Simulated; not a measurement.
# Re4N8, PBE with spin-orbit coupling: a self-consistent calculation at fixed positions

Program: an electronic-structure code (development build), plane waves with its own PAW datasets. The cell is strained, with displaced atoms. It was generated, and needn't be a real material.

## Input

Lengths are in Å, energies in eV and positions fractional. Keys for the starting density, mixing and convergence are left out.

```yaml
crystal:
  lattice:
    - [3.699188, -0.030466, -0.061454]
    - [-0.053841, 6.725973, 0.011652]
    - [-1.926765, 0.023599, 4.613133]
  atoms:
    - { symbol: Re, position: [0.310637, 0.346429, 0.197676] }
    - { symbol: Re, position: [0.637707, 0.844937, 0.27961] }
    - { symbol: Re, position: [0.636748, 0.668626, 0.80689] }
    - { symbol: Re, position: [0.350418, 0.146836, 0.686986] }
    - { symbol: "N", position: [0.196199, 0.029314, 0.028075] }
    - { symbol: "N", position: [0.802987, 0.527671, 0.479622] }
    - { symbol: "N", position: [0.805005, 0.960156, 0.993115] }
    - { symbol: "N", position: [0.189834, 0.444205, 0.527397] }
    - { symbol: "N", position: [0.221618, 0.638189, 0.986564] }
    - { symbol: "N", position: [0.712903, 0.13918, 0.473883] }
    - { symbol: "N", position: [0.742392, 0.365946, 0.987928] }
    - { symbol: "N", position: [0.21831, 0.851387, 0.505135] }
kpoints:
  mp_grid: { grid: [5, 3, 4], shift: [0.0, 0.5, 0.5] }
magnetization:
  noncollinear: true
  spin_orbit: true
scf:
  occupations: { method: gaussian, width: 0.0124 }
hamiltonian:
  pseudopotentials: { kind: paw_fr }
  xc: pbe
basis:
  ecutwfc: 420
```

## Result

- Free energy: -46647.6698 eV per cell, -3887.3058 eV per atom (its zero depends on the PAW datasets)
- Energy extrapolated to zero smearing: -46647.6698 eV per cell
- Valence electrons: 100
- k-points at the start of the run: 30
- Spin: spinor wavefunctions, with every site's spin moment under 0.01 μB

Electrons near each atom are the smooth valence density's integral over a sphere (radii in Å: Re 1.40, N 1.02). The spheres may overlap, only waves up to 11 Å⁻¹ are summed, and the values aren't ionic charges.

| Atom | Electrons |
|---|---|
| Re 1 | 14.14 |
| Re 2 | 14.27 |
| Re 3 | 14.07 |
| Re 4 | 13.98 |
| N 5 | 5.15 |
| N 6 | 5.01 |
| N 7 | 5.26 |
| N 8 | 5.13 |
| N 9 | 5.04 |
| N 10 | 4.99 |
| N 11 | 4.98 |
| N 12 | 5.01 |

Long-wave Fourier components of the smooth valence density, as the integral over the cell of the density times exp(-iG·r), in electrons:

| h k l | d, Å | Re | Im |
|---|---|---|---|
| 0 1 0 | 6.725 | 1.16 | 0.81 |
| 0 0 1 | 4.580 | 1.19 | -1.07 |
| 0 1 1 | 3.791 | -3.03 | 2.22 |
| 0 1 -1 | 3.780 | -1.17 | 3.27 |
| 1 0 -1 | 3.469 | 0.36 | 2.79 |
| 1 0 0 | 3.389 | -15.5 | -1.87 |
| 0 2 0 | 3.363 | -3.97 | 1.90 |
| 1 -1 -1 | 3.104 | -6.13 | 3.28 |
| 1 1 -1 | 3.063 | -5.50 | -2.65 |
| 1 -1 0 | 3.043 | 13.0 | 1.74 |
| 1 1 0 | 3.010 | -16.7 | -0.54 |
| 0 2 1 | 2.715 | 24.0 | 0.37 |
| 0 2 -1 | 2.707 | -23.8 | 1.66 |
| 1 -2 -1 | 2.434 | -4.05 | -1.73 |

This state isn't known to be the ground state.
